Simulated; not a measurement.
# Er2Na6O8, a composed functional: a self-consistent calculation at fixed positions

Program: an electronic-structure code (development build), plane waves with its own PAW datasets. The cell is a known structure type with other elements put in, at an estimated volume. It was generated, and needn't be a real material.

## Input

Lengths are in Å, energies in eV and positions fractional. Keys for the starting density, mixing and convergence are left out.

```yaml
crystal:
  lattice:
    - [0.0, 4.90507587, 3.39934878]
    - [0.0, -4.90507587, 3.39934878]
    - [6.80232558, 0.0, -3.39934878]
  atoms:
    - { symbol: Er, position: [0.13141, 0.13141, 0.26282] }
    - { symbol: Er, position: [0.86859, 0.86859, 0.73718] }
    - { symbol: Na, position: [0.6145, 0.6145, 0.229] }
    - { symbol: Na, position: [0.3855, 0.3855, 0.771] }
    - { symbol: Na, position: [0.5, 0.0, 0.0] }
    - { symbol: Na, position: [0.0, 0.5, 0.0] }
    - { symbol: Na, position: [0.75, 0.25, 0.5] }
    - { symbol: Na, position: [0.25, 0.75, 0.5] }
    - { symbol: O, position: [0.7508, 0.7508, 0.0] }
    - { symbol: O, position: [0.2492, 0.2492, 0.0] }
    - { symbol: O, position: [0.5, 0.5, 0.5] }
    - { symbol: O, position: [0.0, 0.0, 0.5] }
    - { symbol: O, position: [0.3446, 0.9154, 0.26] }
    - { symbol: O, position: [0.6554, 0.0846, 0.74] }
    - { symbol: O, position: [0.9154, 0.3446, 0.26] }
    - { symbol: O, position: [0.0846, 0.6554, 0.74] }
kpoints:
  mp_grid: { grid: [4, 4, 3], shift: [0.5, 0.5, 0.0] }
magnetization:
  spin_polarized: false
scf:
  occupations: { method: fermi_dirac }
  lower_state_search: "off"
hamiltonian:
  pseudopotentials: { kind: paw }
  xc: { exchange: pbe, correlation: lyp }
basis:
  ecutwfc: 420
```

## Result

- Free energy: -37632.0425 eV per cell, -2352.0027 eV per atom (its zero depends on the PAW datasets)
- Energy extrapolated to zero smearing: -37631.4788 eV per cell
- Valence electrons: 146
- k-points at the start of the run: 16
- Spin: not polarised

Electrons near each atom are the smooth valence density's integral over a sphere (radii in Å: Er 1.40, Na 1.40, O 0.95). The spheres may overlap, only waves up to 11 Å⁻¹ are summed, and the values aren't ionic charges.

| Atom | Electrons |
|---|---|
| Er 1 | 20.12 |
| Er 2 | 20.12 |
| Na 3 | 8.38 |
| Na 4 | 8.38 |
| Na 5 | 8.38 |
| Na 6 | 8.38 |
| Na 7 | 8.47 |
| Na 8 | 8.47 |
| O 9 | 5.53 |
| O 10 | 5.53 |
| O 11 | 5.54 |
| O 12 | 5.54 |
| O 13 | 5.53 |
| O 14 | 5.53 |
| O 15 | 5.53 |
| O 16 | 5.53 |

Long-wave Fourier components of the smooth valence density, as its integral over the cell times exp(-iG·r), in electrons:

| h k l | d, Å | Re | Im |
|---|---|---|---|
| 0 0 1 | 6.802 | -2.47 | 0.00 |
| 0 1 0 | 5.169 | 16.6 | 0.00 |
| 0 1 -1 | 5.169 | 16.6 | 0.00 |
| 1 0 0 | 5.169 | 16.6 | 0.00 |
| 1 0 -1 | 5.169 | 16.6 | 0.00 |
| 1 -1 0 | 4.905 | 22.8 | 0.00 |
| 1 -1 1 | 3.979 | 0.47 | 0.00 |
| 1 -1 -1 | 3.979 | 0.47 | 0.00 |
| 0 1 1 | 3.521 | -20.4 | 0.00 |
| 0 1 -2 | 3.521 | -20.4 | 0.00 |
| 1 0 1 | 3.521 | -20.4 | 0.00 |
| 1 0 -2 | 3.521 | -20.4 | 0.00 |
| 0 0 2 | 3.401 | -15.8 | 0.00 |
| 1 1 -1 | 3.399 | 16.8 | 0.00 |

This state isn't known to be the ground state.
